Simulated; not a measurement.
# As4Rh4La4, PBE: a self-consistent calculation at fixed positions

Program: an electronic-structure code (development build), plane waves with its own PAW datasets. The cell is disordered. It was generated, and needn't be a real material.

## Input

Lengths are in Å, energies in eV and positions fractional. Keys for the starting density, mixing and convergence are left out.

```yaml
crystal:
  lattice:
    - [8.498329, 0.441863, -0.205934]
    - [-0.174208, 6.40768, -0.140917]
    - [-0.646427, 1.857354, 5.25531]
  atoms:
    - { symbol: As, position: [0.661155, 0.279768, 0.136519] }
    - { symbol: As, position: [0.448595, 0.434083, 0.425808] }
    - { symbol: As, position: [0.242346, 0.304672, 0.18566] }
    - { symbol: As, position: [0.75049, 0.584645, 0.619225] }
    - { symbol: Rh, position: [0.185786, 0.065552, 0.620242] }
    - { symbol: Rh, position: [0.699569, 0.874779, 0.18651] }
    - { symbol: Rh, position: [0.514342, 0.033655, 0.463616] }
    - { symbol: Rh, position: [0.455875, 0.130181, 0.876809] }
    - { symbol: La, position: [0.839802, 0.11953, 0.702635] }
    - { symbol: La, position: [0.418112, 0.617567, 0.837057] }
    - { symbol: La, position: [0.236579, 0.843073, 0.221736] }
    - { symbol: La, position: [0.933008, 0.53715, 0.111606] }
kpoints:
  mp_grid: { grid: [2, 3, 4], shift: [0.0, 0.5, 0.5] }
magnetization:
  spin_polarized: false
scf:
  occupations: { method: fermi_dirac }
  lower_state_search: "off"
hamiltonian:
  pseudopotentials: { kind: paw }
  xc: pbe
basis:
  ecutwfc: 420
```

## Result

- Free energy: -70041.3418 eV per cell, -5836.7785 eV per atom (its zero depends on the PAW datasets)
- Energy extrapolated to zero smearing: -70041.1789 eV per cell
- Valence electrons: 172
- k-points at the start of the run: 12
- Spin: not polarised

Electrons near each atom are the smooth valence density's integral over a sphere (radii in Å: As 1.40, Rh 1.40, La 1.40). The spheres may overlap, only waves up to 11 Å⁻¹ are summed, and the values aren't ionic charges.

| Atom | Electrons |
|---|---|
| As 1 | 14.30 |
| As 2 | 14.23 |
| As 3 | 14.30 |
| As 4 | 14.09 |
| Rh 5 | 16.14 |
| Rh 6 | 16.21 |
| Rh 7 | 16.31 |
| Rh 8 | 16.26 |
| La 9 | 8.24 |
| La 10 | 8.35 |
| La 11 | 8.34 |
| La 12 | 8.31 |

Long-wave Fourier components of the smooth valence density, as its integral over the cell times exp(-iG·r), in electrons:

| h k l | d, Å | Re | Im |
|---|---|---|---|
| 1 0 0 | 8.431 | -43.9 | 2.88 |
| 0 1 0 | 6.075 | 15.2 | -25.1 |
| 0 0 1 | 5.280 | -7.28 | -13.8 |
| 1 1 0 | 5.093 | -22.7 | 4.84 |
| 0 1 1 | 4.817 | -5.87 | 4.56 |
| 1 -1 0 | 4.780 | 7.38 | -22.1 |
| 1 0 -1 | 4.775 | 2.84 | -0.67 |
| 1 -1 -1 | 4.316 | -28.7 | 3.38 |
| 1 0 1 | 4.225 | 7.87 | 9.47 |
| 2 0 0 | 4.216 | -16.9 | -2.85 |
| 1 1 1 | 4.061 | 20.3 | 23.9 |
| 2 1 0 | 3.577 | -2.04 | -26.8 |
| 2 0 -1 | 3.536 | 11.9 | -12.1 |
| 0 1 -1 | 3.474 | -1.78 | -10.5 |

This state isn't known to be the ground state.
